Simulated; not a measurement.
# Os2As4, PBE: a self-consistent calculation at fixed positions

Program: an electronic-structure code (development build), plane waves with its own PAW datasets. The cell is a known structure type with other elements put in, then strained and with its atoms displaced. It was generated, and needn't be a real material.

## Input

Lengths are in Å, energies in eV and positions fractional. Keys for the starting density, mixing and convergence are left out.

```yaml
crystal:
  lattice:
    - [5.130577, -0.111051, 0.048677]
    - [-0.128292, 6.060419, 0.120971]
    - [0.027804, 0.059811, 3.071057]
  atoms:
    - { symbol: Os, position: [0.994574, 0.98926, 0.93453] }
    - { symbol: Os, position: [0.501812, 0.478211, 0.434355] }
    - { symbol: As, position: [0.169427, 0.381417, 0.93529] }
    - { symbol: As, position: [0.844752, 0.64565, 0.981128] }
    - { symbol: As, position: [0.634648, 0.14138, 0.477047] }
    - { symbol: As, position: [0.352863, 0.888884, 0.498457] }
kpoints:
  mp_grid: { grid: [4, 3, 6], shift: [0.5, 0.0, 0.0] }
magnetization:
  spin_polarized: false
scf:
  occupations: { method: gaussian, width: 0.1944 }
  lower_state_search: "off"
hamiltonian:
  pseudopotentials: { kind: paw }
  xc: pbe
basis:
  ecutwfc: 420
```

## Result

- Free energy: -42191.7250 eV per cell, -7031.9542 eV per atom (its zero depends on the PAW datasets)
- Energy extrapolated to zero smearing: -42191.7248 eV per cell
- Valence electrons: 92
- k-points at the start of the run: 36
- Spin: not polarised

Electrons near each atom are the smooth valence density's integral over a sphere (radii in Å: Os 1.40, As 1.40). The spheres may overlap, only waves up to 11 Å⁻¹ are summed, and the values aren't ionic charges.

| Atom | Electrons |
|---|---|
| Os 1 | 15.27 |
| Os 2 | 15.45 |
| As 3 | 14.67 |
| As 4 | 14.75 |
| As 5 | 14.99 |
| As 6 | 14.72 |

Long-wave Fourier components of the smooth valence density, as the integral over the cell of the density times exp(-iG·r), in electrons:

| h k l | d, Å | Re | Im |
|---|---|---|---|
| 0 1 0 | 6.053 | 0.77 | -1.21 |
| 1 0 0 | 5.126 | -2.79 | -0.66 |
| 1 -1 0 | 3.998 | 6.23 | -4.96 |
| 1 1 0 | 3.831 | 2.30 | 5.34 |
| 0 0 1 | 3.069 | -0.81 | 3.66 |
| 0 2 0 | 3.026 | 15.7 | 4.23 |
| 0 1 1 | 2.782 | -10.2 | 6.72 |
| 0 1 -1 | 2.694 | -10.1 | 2.07 |
| 1 -2 0 | 2.657 | -29.7 | -3.84 |
| 1 0 1 | 2.656 | 38.7 | 10.6 |
| 1 0 -1 | 2.610 | 31.8 | -8.71 |
| 2 0 0 | 2.563 | 3.42 | 0.78 |
| 1 2 0 | 2.558 | 27.9 | -5.86 |
| 1 -1 -1 | 2.447 | 24.3 | 0.15 |

This state isn't known to be the ground state.
